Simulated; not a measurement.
# Te4V3, PBE: a self-consistent calculation at fixed positions

Program: an electronic-structure code (development build), plane waves with its own PAW datasets. The cell is disordered. It was generated, and needn't be a real material.

## Input

Lengths are in Å, energies in eV and positions fractional. Keys for the starting density, mixing and convergence are left out.

```yaml
crystal:
  lattice:
    - [4.682079, 0.410072, -0.007838]
    - [-0.64689, 5.655267, -0.183468]
    - [0.707361, 0.792802, 6.102598]
  atoms:
    - { symbol: Te, position: [0.490907, 0.207746, 0.447949] }
    - { symbol: Te, position: [0.904854, 0.40731, 0.118573] }
    - { symbol: V, position: [0.063269, 0.696509, 0.711033] }
    - { symbol: Te, position: [0.954753, 0.194048, 0.696299] }
    - { symbol: Te, position: [0.437712, 0.356077, 0.882186] }
    - { symbol: V, position: [0.613612, 0.714295, 0.41604] }
    - { symbol: V, position: [0.528468, 0.857278, 0.957017] }
kpoints:
  mp_grid: { grid: [4, 3, 3], shift: [0.0, 0.5, 0.5] }
magnetization:
  spin_polarized: false
scf:
  occupations: { method: fermi_dirac }
  lower_state_search: "off"
hamiltonian:
  pseudopotentials: { kind: paw }
  xc: pbe
basis:
  ecutwfc: 420
```

## Result

- Free energy: -36648.0599 eV per cell, -5235.4371 eV per atom (its zero depends on the PAW datasets)
- Energy extrapolated to zero smearing: -36647.8453 eV per cell
- Valence electrons: 103
- k-points at the start of the run: 19
- Spin: not polarised

Electrons near each atom are the smooth valence density's integral over a sphere (radii in Å: Te 1.40, V 1.40). The spheres may overlap, only waves up to 11 Å⁻¹ are summed, and the values aren't ionic charges.

| Atom | Electrons |
|---|---|
| Te 1 | 14.26 |
| Te 2 | 14.26 |
| V 3 | 11.90 |
| Te 4 | 14.32 |
| Te 5 | 14.35 |
| V 6 | 11.77 |
| V 7 | 11.75 |

Long-wave Fourier components of the smooth valence density, as the integral over the cell of the density times exp(-iG·r), in electrons:

| h k l | d, Å | Re | Im |
|---|---|---|---|
| 0 0 1 | 6.124 | 1.02 | 16.9 |
| 0 1 0 | 5.672 | -10.6 | -13.0 |
| 1 0 0 | 4.661 | -10.2 | 9.71 |
| 0 1 1 | 4.353 | -6.06 | 3.91 |
| 0 1 -1 | 3.993 | -9.95 | -4.47 |
| 1 0 1 | 3.957 | 11.8 | 8.55 |
| 1 -1 0 | 3.668 | -6.12 | 1.57 |
| 1 1 0 | 3.537 | -8.99 | -3.07 |
| 1 0 -1 | 3.502 | -8.60 | -11.4 |
| 1 1 1 | 3.283 | -15.7 | 4.90 |
| 1 -1 1 | 3.209 | -10.2 | 10.2 |
| 1 -1 -1 | 3.089 | -5.16 | 3.12 |
| 0 0 2 | 3.062 | 5.56 | 7.52 |
| 1 1 -1 | 2.882 | 9.44 | -17.0 |

This state isn't known to be the ground state.
